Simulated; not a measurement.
# Li2Ca2Pr2, PBE: a self-consistent calculation at fixed positions

Program: an electronic-structure code (development build), plane waves with its own PAW datasets. The cell is a known structure type with other elements put in, at an estimated volume. It was generated, and needn't be a real material.

## Input

Lengths are in Å, energies in eV and positions fractional. Keys for the starting density, mixing and convergence are left out.

```yaml
crystal:
  lattice:
    - [2.73597517, 8.20792552, -5.75959075]
    - [5.47195034, 0.0, 0.0]
    - [-2.73597517, 2.73597517, 5.75959075]
  atoms:
    - { symbol: Li, position: [0.0, 0.0, 0.0], spin: 0.0 }
    - { symbol: Li, position: [0.5, 0.0, 0.5], spin: 0.0 }
    - { symbol: Ca, position: [0.375, 0.75, 0.875], spin: 0.0 }
    - { symbol: Ca, position: [0.875, 0.75, 0.375], spin: 0.0 }
    - { symbol: Pr, position: [0.25, 0.5, 0.25], spin: 2.0 }
    - { symbol: Pr, position: [0.75, 0.5, 0.75], spin: -2.0 }
kpoints:
  mp_grid: { grid: [2, 4, 3], shift: [0.5, 0.5, 0.0] }
magnetization:
  spin_polarized: true
scf:
  occupations: { method: fermi_dirac }
hamiltonian:
  pseudopotentials: { kind: paw }
  xc: pbe
basis:
  ecutwfc: 420
```

## Result

- Free energy: -17908.0725 eV per cell, -2984.6787 eV per atom (its zero depends on the PAW datasets)
- Energy extrapolated to zero smearing: -17907.8016 eV per cell
- Valence electrons: 52
- k-points at the start of the run: 12
- Spin: collinear
- Total spin moment of the cell: about 0.0 μB

Electrons near each atom are the smooth valence density's integral over a sphere (radii in Å: Li 1.40, Ca 1.40, Pr 1.40). The spheres may overlap, only waves up to 11 Å⁻¹ are summed, and the values aren't ionic charges. The spin moments are the program's own, from other spheres that don't overlap.

| Atom | Electrons | Spin moment, μB |
|---|---|---|
| Li 1 | 2.34 | -0.01 |
| Li 2 | 2.34 | 0.01 |
| Ca 3 | 8.26 | 0.07 |
| Ca 4 | 8.26 | -0.07 |
| Pr 5 | 10.36 | 2.84 |
| Pr 6 | 10.36 | -2.84 |

Long-wave Fourier components of the smooth valence density, as its integral over the cell times exp(-iG·r), in electrons:

| h k l | d, Å | Re | Im |
|---|---|---|---|
| 1 0 -1 | 5.760 | 8.61 | 0.01 |
| 2 0 0 | 4.943 | -13.3 | 15.0 |
| 1 0 1 | 4.943 | -13.4 | -15.0 |
| 0 1 0 | 4.943 | -13.4 | 15.0 |
| 1 1 -1 | 4.943 | -13.4 | -15.0 |
| 1 -1 1 | 3.869 | 5.64 | 0.00 |
| 2 1 0 | 3.869 | 5.64 | -0.01 |
| 2 -1 0 | 3.212 | 27.7 | -0.01 |
| 3 1 -1 | 3.212 | 27.7 | -0.01 |
| 0 1 -2 | 3.212 | 27.7 | 0.00 |
| 1 1 1 | 3.212 | 27.7 | 0.00 |
| 3 0 -1 | 3.143 | -8.58 | -11.2 |
| 0 0 2 | 3.143 | -8.58 | 11.2 |
| 1 -1 -1 | 3.143 | -8.57 | 11.2 |

This state isn't known to be the ground state. An open f shell has many self-consistent states, and a run often ends in a higher one.
